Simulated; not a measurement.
# Sr2Mn2O6, r2SCAN +U: a self-consistent calculation at fixed positions

Program: an electronic-structure code (development build), plane waves with its own PAW datasets. The cell is a known structure type with other elements put in, at an estimated volume. It was generated, and needn't be a real material.

## Input

Lengths are in Å, energies in eV and positions fractional. Keys for the starting density, mixing and convergence are left out.

```yaml
crystal:
  lattice:
    - [3.91000487, 0.0, 0.0]
    - [0.0, 7.82000974, 0.0]
    - [0.0, 0.0, 3.91000487]
  atoms:
    - { symbol: Sr, position: [0.0, 0.0, 0.0] }
    - { symbol: Sr, position: [0.0, 0.5, 0.0] }
    - { symbol: Mn, position: [0.5, 0.25, 0.5] }
    - { symbol: Mn, position: [0.5, 0.75, 0.5] }
    - { symbol: O, position: [0.0, 0.25, 0.5] }
    - { symbol: O, position: [0.0, 0.75, 0.5] }
    - { symbol: O, position: [0.5, 0.0, 0.5] }
    - { symbol: O, position: [0.5, 0.5, 0.5] }
    - { symbol: O, position: [0.5, 0.25, 0.0] }
    - { symbol: O, position: [0.5, 0.75, 0.0] }
kpoints:
  mp_grid: { grid: [5, 3, 5], shift: [0.0, 0.5, 0.0] }
magnetization:
  spin_polarized: true
scf:
  occupations: { method: fermi_dirac, width: 0.1167 }
hamiltonian:
  pseudopotentials: { kind: paw }
  xc: r2scan
  hubbard:
    projectors: all-electron-ortho-atomic
    sites: [{ species: Mn, l: d, u_eff: 4.93 }]
total_charge: -2
basis:
  ecutwfc: 500
```

## Result

- Free energy: -18313.4665 eV per cell, -1831.3467 eV per atom (its zero depends on the PAW datasets)
- Energy extrapolated to zero smearing: -18313.4346 eV per cell
- Valence electrons: 88
- k-points at the start of the run: 12
- Spin: collinear
- Total spin moment of the cell: about 8.0 μB

Electrons near each atom are the smooth valence density's integral over a sphere (radii in Å: Sr 1.40, Mn 1.40, O 0.95). The spheres may overlap, only waves up to 11 Å⁻¹ are summed, and the values aren't ionic charges. The spin moments are the program's own, from other spheres that don't overlap.

| Atom | Electrons | Spin moment, μB |
|---|---|---|
| Sr 1 | 8.13 | 0.01 |
| Sr 2 | 8.13 | 0.01 |
| Mn 3 | 15.47 | 3.61 |
| Mn 4 | 15.47 | 3.61 |
| O 5 | 5.81 | -0.05 |
| O 6 | 5.81 | -0.05 |
| O 7 | 5.81 | -0.06 |
| O 8 | 5.81 | -0.06 |
| O 9 | 5.81 | -0.05 |
| O 10 | 5.81 | -0.05 |

Long-wave Fourier components of the smooth valence density, as its integral over the cell times exp(-iG·r), in electrons:

| h k l | d, Å | Re | Im |
|---|---|---|---|
| 0 0 1 | 3.910 | -21.7 | 0.00 |
| 0 2 0 | 3.910 | -21.7 | 0.00 |
| 1 0 0 | 3.910 | -21.7 | 0.00 |
| 0 2 1 | 2.765 | 19.2 | 0.00 |
| 0 2 -1 | 2.765 | 19.2 | 0.00 |
| 1 0 1 | 2.765 | 19.1 | 0.00 |
| 1 0 -1 | 2.765 | 19.1 | 0.00 |
| 1 2 0 | 2.765 | 19.2 | 0.00 |
| 1 -2 0 | 2.765 | 19.2 | 0.00 |
| 1 2 1 | 2.257 | 10.7 | 0.00 |
| 1 2 -1 | 2.257 | 10.7 | 0.00 |
| 1 -2 1 | 2.257 | 10.7 | 0.00 |
| 1 -2 -1 | 2.257 | 10.7 | 0.00 |
| 0 0 2 | 1.955 | 36.8 | 0.00 |

This state isn't known to be the ground state.
